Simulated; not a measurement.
# I4Mg2, r2SCAN: a self-consistent calculation at fixed positions

Program: an electronic-structure code (development build), plane waves with its own PAW datasets. The cell is a crystal's, with a point defect. It was generated, and needn't be a real material.

## Input

Lengths are in Å, energies in eV and positions fractional. Keys for the starting density, mixing and convergence are left out.

```yaml
crystal:
  lattice:
    - [6.756958, 0.09768, 0.030539]
    - [0.09768, 6.849003, -0.071406]
    - [0.021021, -0.049153, 4.754024]
  atoms:
    - { symbol: I, position: [0.303061, 0.303508, 0.976006] }
    - { symbol: I, position: [0.230375, 0.810788, 0.527558] }
    - { symbol: Mg, position: [0.658097, 0.66613, 0.99453] }
    - { symbol: I, position: [0.802172, 0.163009, 0.494524] }
    - { symbol: Mg, position: [0.000362, 0.011937, 0.021087] }
    - { symbol: I, position: [0.498972, 0.495081, 0.495181] }
kpoints:
  mp_grid: { grid: [3, 3, 4], shift: [0.5, 0.5, 0.0] }
magnetization:
  spin_polarized: false
scf:
  occupations: { method: gaussian, width: 0.1381 }
  lower_state_search: "off"
hamiltonian:
  pseudopotentials: { kind: paw }
  xc: r2scan
basis:
  ecutwfc: 500
```

## Result

- Free energy: -33965.1104 eV per cell, -5660.8517 eV per atom (its zero depends on the PAW datasets)
- Energy extrapolated to zero smearing: -33965.0933 eV per cell
- Valence electrons: 88
- k-points at the start of the run: 19
- Spin: not polarised

Electrons near each atom are the smooth valence density's integral over a sphere (radii in Å: I 1.40, Mg 1.40). The spheres may overlap, only waves up to 11 Å⁻¹ are summed, and the values aren't ionic charges.

| Atom | Electrons |
|---|---|
| I 1 | 15.17 |
| I 2 | 15.12 |
| Mg 3 | 8.69 |
| I 4 | 15.12 |
| Mg 5 | 8.72 |
| I 6 | 15.18 |

Long-wave Fourier components of the smooth valence density, as its integral over the cell times exp(-iG·r), in electrons:

| h k l | d, Å | Re | Im |
|---|---|---|---|
| 0 1 0 | 6.846 | -2.08 | -6.64 |
| 1 0 0 | 6.755 | -9.14 | -7.66 |
| 1 1 0 | 4.879 | 33.7 | 0.51 |
| 0 0 1 | 4.753 | -10.5 | 2.67 |
| 1 -1 0 | 4.740 | 23.0 | 4.53 |
| 0 1 -1 | 3.943 | 1.99 | -4.98 |
| 1 0 1 | 3.905 | 10.3 | -5.87 |
| 1 0 -1 | 3.870 | 2.20 | -3.30 |
| 0 1 1 | 3.866 | 0.17 | -6.51 |
| 0 2 0 | 3.423 | -7.20 | -2.18 |
| 1 1 -1 | 3.419 | -37.2 | 1.14 |
| 1 -1 1 | 3.392 | 32.7 | -2.84 |
| 1 1 1 | 3.391 | -37.6 | -1.40 |
| 2 0 0 | 3.377 | -12.9 | 4.18 |

This state isn't known to be the ground state.
